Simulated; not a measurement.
# BiBa2Sb2, PBE0: a self-consistent calculation at fixed positions

Program: an electronic-structure code (development build), plane waves with its own PAW datasets. The cell is strained, with displaced atoms. It was generated, and needn't be a real material.

## Input

Lengths are in Å, energies in eV and positions fractional. Keys for the starting density, mixing and convergence are left out.

```yaml
crystal:
  lattice:
    - [-2.325394, 3.77799, 4.857941]
    - [4.742675, 0.014733, 0.033134]
    - [2.348978, 3.831176, -4.887802]
  atoms:
    - { symbol: Bi, position: [0.003686, 0.003603, 0.982017] }
    - { symbol: Ba, position: [0.717483, 0.226891, 0.277872] }
    - { symbol: Ba, position: [0.275206, 0.780646, 0.700737] }
    - { symbol: Sb, position: [0.683843, 0.488788, 0.721171] }
    - { symbol: Sb, position: [0.325047, 0.49392, 0.306443] }
kpoints:
  mp_grid: { grid: [2, 3, 2], shift: [0, 0, 0] }
magnetization:
  spin_polarized: false
scf:
  occupations: { method: fermi_dirac }
hamiltonian:
  pseudopotentials: { kind: paw }
  xc: pbe0
basis:
  ecutwfc: 420
```

## Result

The hybrid ran on the mesh above. Its free energy and density were then corrected to a 3×4×3 mesh, by adding the change that a PBE run showed between the two meshes.

- Free energy: -37284.0623 eV per cell, -7456.8125 eV per atom (its zero depends on the PAW datasets)
- Valence electrons: 65
- k-points at the start of the run: 8
- Spin: not polarised

Electrons near each atom are the smooth valence density's integral over a sphere (radii in Å: Bi 1.40, Ba 1.40, Sb 1.40). The spheres may overlap, only waves up to 11 Å⁻¹ are summed, and the values aren't ionic charges.

| Atom | Electrons |
|---|---|
| Bi 1 | 12.79 |
| Ba 2 | 7.37 |
| Ba 3 | 7.38 |
| Sb 4 | 13.15 |
| Sb 5 | 13.15 |

Long-wave Fourier components of the smooth valence density, as its integral over the cell times exp(-iG·r), in electrons:

| h k l | d, Å | Re | Im |
|---|---|---|---|
| 0 0 1 | 6.028 | 2.17 | 1.75 |
| 1 0 0 | 5.982 | -1.23 | -0.08 |
| 1 0 -1 | 4.889 | 23.5 | 0.35 |
| 0 1 0 | 4.291 | -10.1 | -1.53 |
| 1 -1 -1 | 4.244 | -8.94 | -1.37 |
| 0 1 1 | 4.036 | 6.01 | 0.28 |
| 1 -1 0 | 4.013 | 8.99 | -1.23 |
| 1 0 1 | 3.804 | 3.50 | 3.66 |
| 0 1 -1 | 3.127 | 19.4 | -1.07 |
| 1 1 0 | 3.124 | 23.2 | -0.17 |
| 1 -1 -2 | 3.101 | 16.2 | -2.18 |
| 2 -1 -1 | 3.078 | 24.7 | -1.34 |
| 0 0 2 | 3.014 | -13.5 | 3.62 |
| 1 0 -2 | 3.005 | 10.1 | -2.57 |

This state isn't known to be the ground state.
